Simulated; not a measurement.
# Mn2Ti2S6, BLYP: a self-consistent calculation at fixed positions

Program: an electronic-structure code (development build), plane waves with its own PAW datasets. The cell is a known structure type with other elements put in, at an estimated volume. It was generated, and needn't be a real material.

## Input

Lengths are in Å, energies in eV and positions fractional. Keys for the starting density, mixing and convergence are left out.

```yaml
crystal:
  lattice:
    - [3.11044, 5.387436, 0.0]
    - [-3.11044, 5.387436, 0.0]
    - [-3.11044, 1.795808, 5.740133]
  atoms:
    - { symbol: Mn, position: [0.35537, 0.28926, 0.06611], spin: -4.5 }
    - { symbol: Mn, position: [0.64463, 0.71074, 0.93389], spin: 4.5 }
    - { symbol: Ti, position: [0.1464, 0.7072, 0.4392], spin: -1.0 }
    - { symbol: Ti, position: [0.8536, 0.2928, 0.5608], spin: -1.0 }
    - { symbol: S, position: [0.56249, 0.21577, 0.73518] }
    - { symbol: S, position: [0.22174, 0.82731, 0.73518] }
    - { symbol: S, position: [0.95095, 0.48656, 0.73518] }
    - { symbol: S, position: [0.43751, 0.78423, 0.26482] }
    - { symbol: S, position: [0.77826, 0.17269, 0.26482] }
    - { symbol: S, position: [0.04905, 0.51344, 0.26482] }
kpoints:
  mp_grid: { grid: [4, 4, 3], shift: [0.0, 0.0, 0.0] }
magnetization:
  spin_polarized: true
  magnetic_field: -47.63
scf:
  occupations: { method: cold, width: 0.1026 }
hamiltonian:
  pseudopotentials: { kind: paw }
  xc: blyp
basis:
  ecutwfc: 420
```

## Result

- Free energy: -18273.6412 eV per cell, -1827.3641 eV per atom (its zero depends on the PAW datasets)
- Energy extrapolated to zero smearing: -18273.6412 eV per cell
- Valence electrons: 90
- k-points at the start of the run: 26
- Spin: collinear
- Total spin moment of the cell: about 0.0 μB

Electrons near each atom are the smooth valence density's integral over a sphere (radii in Å: Mn 1.40, Ti 1.40, S 1.32). The spheres may overlap, only waves up to 11 Å⁻¹ are summed, and the values aren't ionic charges. The spin moments are the program's own, from other spheres that don't overlap.

| Atom | Electrons | Spin moment, μB |
|---|---|---|
| Mn 1 | 13.92 | -4.08 |
| Mn 2 | 13.92 | 4.08 |
| Ti 3 | 11.16 | 0.01 |
| Ti 4 | 11.16 | -0.01 |
| S 5 | 5.45 | 0.00 |
| S 6 | 5.45 | 0.00 |
| S 7 | 5.45 | 0.00 |
| S 8 | 5.45 | 0.00 |
| S 9 | 5.45 | 0.00 |
| S 10 | 5.45 | 0.00 |

Long-wave Fourier components of the smooth valence density, as its integral over the cell times exp(-iG·r), in electrons:

| h k l | d, Å | Re | Im |
|---|---|---|---|
| 0 0 1 | 5.740 | 2.69 | 0.00 |
| 1 1 0 | 5.142 | -2.09 | 0.00 |
| 0 1 1 | 5.142 | -2.09 | 0.00 |
| 1 0 0 | 5.142 | -2.09 | 0.00 |
| 0 1 0 | 4.567 | -13.6 | 0.00 |
| 1 0 -1 | 4.567 | -13.6 | 0.00 |
| 1 1 1 | 4.567 | -13.6 | 0.00 |
| 1 1 -1 | 3.363 | -31.0 | 0.00 |
| 0 1 2 | 3.363 | -31.0 | 0.00 |
| 1 0 1 | 3.363 | -31.0 | 0.00 |
| 1 2 1 | 3.110 | 27.8 | 0.00 |
| 1 -1 -1 | 3.110 | 27.8 | 0.00 |
| 2 1 0 | 3.110 | 27.8 | 0.00 |
| 0 1 -1 | 2.902 | 1.02 | 0.00 |

This state isn't known to be the ground state.
